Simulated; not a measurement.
# H4S2, r2SCAN: a self-consistent calculation at fixed positions

Program: an electronic-structure code (development build), plane waves with its own PAW datasets. The cell is strained, with displaced atoms. It was generated, and needn't be a real material.

## Input

Lengths are in Å, energies in eV and positions fractional. Keys for the starting density, mixing and convergence are left out.

```yaml
crystal:
  lattice:
    - [-5.65966, 2.846869, 2.994654]
    - [2.821382, 0.076829, 2.900929]
    - [2.816648, 2.738943, 0.081563]
  atoms:
    - { symbol: H, position: [0.127222, 0.389117, 0.361582] }
    - { symbol: H, position: [0.644525, 0.867016, 0.843705] }
    - { symbol: H, position: [0.379474, 0.142832, 0.052309] }
    - { symbol: H, position: [0.876686, 0.585607, 0.64655] }
    - { symbol: S, position: [0.031087, 0.066396, 0.975071] }
    - { symbol: S, position: [0.533182, 0.498093, 0.554726] }
kpoints:
  mp_grid: { grid: [3, 5, 6], shift: [0.0, 0.0, 0.0] }
magnetization:
  spin_polarized: false
scf:
  occupations: { method: cold, width: 0.0191 }
  lower_state_search: "off"
hamiltonian:
  pseudopotentials: { kind: paw }
  xc: r2scan
basis:
  ecutwfc: 500
```

## Result

- Free energy: -1867.4558 eV per cell, -311.2426 eV per atom (its zero depends on the PAW datasets)
- Energy extrapolated to zero smearing: -1867.4558 eV per cell
- Valence electrons: 16
- k-points at the start of the run: 46
- Spin: not polarised

Electrons near each atom are the smooth valence density's integral over a sphere (radii in Å: H 0.66, S 1.32). The spheres may overlap, only waves up to 11 Å⁻¹ are summed, and the values aren't ionic charges.

| Atom | Electrons |
|---|---|
| H 1 | 0.38 |
| H 2 | 0.38 |
| H 3 | 0.39 |
| H 4 | 0.39 |
| S 5 | 4.87 |
| S 6 | 4.87 |

Long-wave Fourier components of the smooth valence density, as the integral over the cell of the density times exp(-iG·r), in electrons:

| h k l | d, Å | Re | Im |
|---|---|---|---|
| 1 0 0 | 6.665 | 0.07 | 0.13 |
| 1 -1 -1 | 3.417 | 0.02 | -0.46 |
| 0 1 0 | 3.413 | -0.47 | -1.45 |
| 2 0 0 | 3.332 | 5.32 | -2.32 |
| 0 1 1 | 3.315 | 5.72 | -1.73 |
| 0 0 1 | 3.278 | 0.30 | 1.82 |
| 1 -1 0 | 3.197 | 5.36 | 0.04 |
| 1 0 -1 | 3.190 | 5.36 | -0.54 |
| 1 1 0 | 2.900 | 2.27 | -1.89 |
| 2 -1 -1 | 2.824 | 2.66 | 0.06 |
| 1 0 1 | 2.743 | 2.05 | -1.43 |
| 1 1 1 | 2.660 | 0.06 | 0.04 |
| 2 0 -1 | 2.595 | -0.11 | -0.49 |
| 2 -1 0 | 2.542 | -0.01 | 0.76 |

This state isn't known to be the ground state.
